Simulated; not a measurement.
# B2Sr2P4K4, r2SCAN: a self-consistent calculation at fixed positions

Program: an electronic-structure code (development build), plane waves with its own PAW datasets. The cell is a known structure type with other elements put in, at an estimated volume, with no exact symmetry. It was generated, and needn't be a real material.

## Input

Lengths are in Å, energies in eV and positions fractional. Keys for the starting density, mixing and convergence are left out.

```yaml
crystal:
  lattice:
    - [0.0697363, -0.01592829, 6.29896349]
    - [6.49835365, 0.05853813, 0.07204525]
    - [3.27844043, 7.13134111, -3.13148781]
  atoms:
    - { symbol: B, position: [0.742736, 0.506703, 0.971079] }
    - { symbol: B, position: [0.293612, 0.489082, 0.014124] }
    - { symbol: Sr, position: [0.22967, 0.014823, 0.006281] }
    - { symbol: Sr, position: [0.751536, 0.976789, 0.993009] }
    - { symbol: P, position: [0.582215, 0.603926, 0.192218] }
    - { symbol: P, position: [0.4452, 0.404682, 0.824392] }
    - { symbol: P, position: [0.923619, 0.769588, 0.821686] }
    - { symbol: P, position: [0.0886, 0.205493, 0.188471] }
    - { symbol: K, position: [0.811742, 0.447111, 0.627757] }
    - { symbol: K, position: [0.177139, 0.581695, 0.35181] }
    - { symbol: K, position: [0.655843, 0.057565, 0.357811] }
    - { symbol: K, position: [0.310305, 0.946107, 0.631814] }
kpoints:
  mp_grid: { grid: [3, 3, 3], shift: [0.0, 0.0, 0.5] }
magnetization:
  spin_polarized: false
scf:
  occupations: { method: methfessel_paxton, width: 0.0142 }
  lower_state_search: "off"
hamiltonian:
  pseudopotentials: { kind: paw }
  xc: r2scan
basis:
  ecutwfc: 500
```

## Result

- Free energy: -16629.9758 eV per cell, -1385.8313 eV per atom (its zero depends on the PAW datasets)
- Energy extrapolated to zero smearing: -16629.9758 eV per cell
- Valence electrons: 82
- k-points at the start of the run: 14
- Spin: not polarised

Electrons near each atom are the smooth valence density's integral over a sphere (radii in Å: B 1.15, Sr 1.40, P 1.39, K 1.40). The spheres may overlap, only waves up to 11 Å⁻¹ are summed, and the values aren't ionic charges.

| Atom | Electrons |
|---|---|
| B 1 | 2.33 |
| B 2 | 2.26 |
| Sr 3 | 8.28 |
| Sr 4 | 8.28 |
| P 5 | 4.48 |
| P 6 | 4.55 |
| P 7 | 4.48 |
| P 8 | 4.45 |
| K 9 | 7.89 |
| K 10 | 7.88 |
| K 11 | 7.87 |
| K 12 | 7.87 |

Long-wave Fourier components of the smooth valence density, as its integral over the cell times exp(-iG·r), in electrons:

| h k l | d, Å | Re | Im |
|---|---|---|---|
| 0 0 1 | 7.093 | 8.62 | -1.11 |
| 0 1 1 | 5.947 | 6.19 | -0.91 |
| 0 1 0 | 5.866 | 6.20 | 1.72 |
| 1 0 -1 | 5.768 | 3.00 | -0.30 |
| 1 0 0 | 5.745 | -0.77 | 0.02 |
| 1 1 0 | 4.573 | -0.77 | -0.76 |
| 1 -1 -1 | 4.472 | 1.40 | 0.29 |
| 1 1 1 | 3.859 | 9.80 | 1.75 |
| 0 1 2 | 3.857 | 8.48 | -0.81 |
| 1 1 -1 | 3.828 | -7.48 | 0.54 |
| 1 -1 -2 | 3.811 | 11.5 | 0.70 |
| 1 0 -2 | 3.791 | 2.44 | 1.56 |
| 0 1 -1 | 3.791 | 8.34 | 0.56 |
| 1 0 1 | 3.772 | -1.09 | 0.59 |

This state isn't known to be the ground state.
